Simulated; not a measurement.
# Pt3BLa, PBE0: a self-consistent calculation at fixed positions

Program: an electronic-structure code (development build), plane waves with its own PAW datasets. The cell is a known structure type with other elements put in, at an estimated volume. It was generated, and needn't be a real material.

## Input

Lengths are in Å, energies in eV and positions fractional. Keys for the starting density, mixing and convergence are left out.

```yaml
crystal:
  lattice:
    - [3.99977, 0.0, 0.0]
    - [0.0, 3.99977, 0.0]
    - [0.0, 0.0, 5.067043]
  atoms:
    - { symbol: Pt, position: [0.0, 0.5, 0.5] }
    - { symbol: Pt, position: [0.5, 0.0, 0.5] }
    - { symbol: B, position: [0.5, 0.5, 0.665] }
    - { symbol: La, position: [0.0, 0.0, 0.0] }
    - { symbol: Pt, position: [0.5, 0.5, 0.1076] }
kpoints:
  mp_grid: { grid: [3, 3, 3], shift: [0, 0, 0] }
magnetization:
  spin_polarized: false
scf:
  occupations: { method: fermi_dirac }
hamiltonian:
  pseudopotentials: { kind: paw }
  xc: pbe0
basis:
  ecutwfc: 420
```

## Result

The hybrid ran on the mesh above. Its free energy and density were then corrected to a 5×5×4 mesh, by adding the change that a PBE run showed between the two meshes.

- Free energy: -43981.4812 eV per cell, -8796.2962 eV per atom (its zero depends on the PAW datasets)
- Valence electrons: 68
- k-points at the start of the run: 6
- Spin: not polarised

Electrons near each atom are the smooth valence density's integral over a sphere (radii in Å: Pt 1.40, B 1.15, La 1.40). The spheres may overlap, only waves up to 11 Å⁻¹ are summed, and the values aren't ionic charges.

| Atom | Electrons |
|---|---|
| Pt 1 | 17.24 |
| Pt 2 | 17.24 |
| B 3 | 3.07 |
| La 4 | 8.29 |
| Pt 5 | 17.28 |

Long-wave Fourier components of the smooth valence density, as the integral over the cell of the density times exp(-iG·r), in electrons:

| h k l | d, Å | Re | Im |
|---|---|---|---|
| 0 0 1 | 5.067 | -11.9 | -7.38 |
| 0 1 0 | 4.000 | -9.37 | 0.00 |
| 1 0 0 | 4.000 | -9.37 | 0.00 |
| 0 1 1 | 3.139 | -3.96 | 5.79 |
| 0 1 -1 | 3.139 | -3.96 | -5.79 |
| 1 0 1 | 3.139 | -3.96 | 5.79 |
| 1 0 -1 | 3.139 | -3.96 | -5.79 |
| 1 1 0 | 2.828 | -5.46 | 0.00 |
| 1 -1 0 | 2.828 | -5.46 | 0.00 |
| 0 0 2 | 2.534 | 22.5 | -9.74 |
| 1 1 1 | 2.470 | 26.6 | -4.71 |
| 1 1 -1 | 2.470 | 26.6 | 4.71 |
| 1 -1 1 | 2.470 | 26.6 | -4.71 |
| 1 -1 -1 | 2.470 | 26.6 | 4.71 |

This state isn't known to be the ground state.
